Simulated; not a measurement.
# Co3N, ωPBEh: a self-consistent calculation at fixed positions

Program: an electronic-structure code (development build), plane waves with its own PAW datasets. The cell is a crystal's, with a point defect. It was generated, and needn't be a real material.

## Input

Lengths are in Å, energies in eV and positions fractional. Keys for the starting density, mixing and convergence are left out.

```yaml
crystal:
  lattice:
    - [3.822865, 0.051586, -0.024998]
    - [0.051586, 3.833176, -0.012734]
    - [-0.024998, -0.012734, 3.792079]
  atoms:
    - { symbol: Co, position: [0.98244, 0.494156, 0.494775], spin: 3.0 }
    - { symbol: Co, position: [0.530295, 0.022028, 0.460863], spin: 3.0 }
    - { symbol: Co, position: [0.496195, 0.509421, 0.994482], spin: -3.0 }
    - { symbol: "N", position: [0.523847, 0.509188, 0.471996] }
kpoints:
  mp_grid: { grid: [5, 5, 5], shift: [0, 0, 0] }
magnetization:
  spin_polarized: true
scf:
  occupations: { method: fermi_dirac }
hamiltonian:
  pseudopotentials: { kind: paw }
  xc: wpbeh
basis:
  ecutwfc: 420
```

## Result

- Free energy: -15757.4812 eV per cell, -3939.3703 eV per atom (its zero depends on the PAW datasets)
- Energy extrapolated to zero smearing: -15757.4808 eV per cell
- Valence electrons: 56
- k-points at the start of the run: 63
- Spin: collinear
- Total spin moment of the cell: about 2.0 μB

Electrons near each atom are the smooth valence density's integral over a sphere (radii in Å: Co 1.39, N 1.02). The spheres may overlap, only waves up to 11 Å⁻¹ are summed, and the values aren't ionic charges. The spin moments are the program's own, from other spheres that don't overlap.

| Atom | Electrons | Spin moment, μB |
|---|---|---|
| Co 1 | 17.05 | 1.73 |
| Co 2 | 16.91 | 1.80 |
| Co 3 | 17.01 | -1.72 |
| N 4 | 5.32 | 0.02 |

Long-wave Fourier components of the smooth valence density, as its integral over the cell times exp(-iG·r), in electrons:

| h k l | d, Å | Re | Im |
|---|---|---|---|
| 0 1 0 | 3.832 | -17.9 | -1.42 |
| 1 0 0 | 3.822 | -17.5 | 4.47 |
| 0 0 1 | 3.792 | -17.2 | -4.05 |
| 1 1 0 | 2.743 | -8.16 | 1.02 |
| 1 0 -1 | 2.709 | -10.0 | -6.86 |
| 0 1 -1 | 2.704 | -7.96 | 4.88 |
| 0 1 1 | 2.687 | -8.73 | 0.23 |
| 1 0 1 | 2.674 | -8.63 | -1.66 |
| 1 -1 0 | 2.670 | -8.76 | 0.41 |
| 1 1 -1 | 2.237 | 27.4 | -4.31 |
| 1 1 1 | 2.208 | 28.5 | 1.05 |
| 1 -1 -1 | 2.188 | 28.2 | -1.45 |
| 1 -1 1 | 2.179 | 28.2 | 4.10 |
| 0 2 0 | 1.916 | 29.3 | -3.21 |

This state isn't known to be the ground state. A hybrid can settle in a wrong state on a partly filled d or f shell, so these values are doubtful.
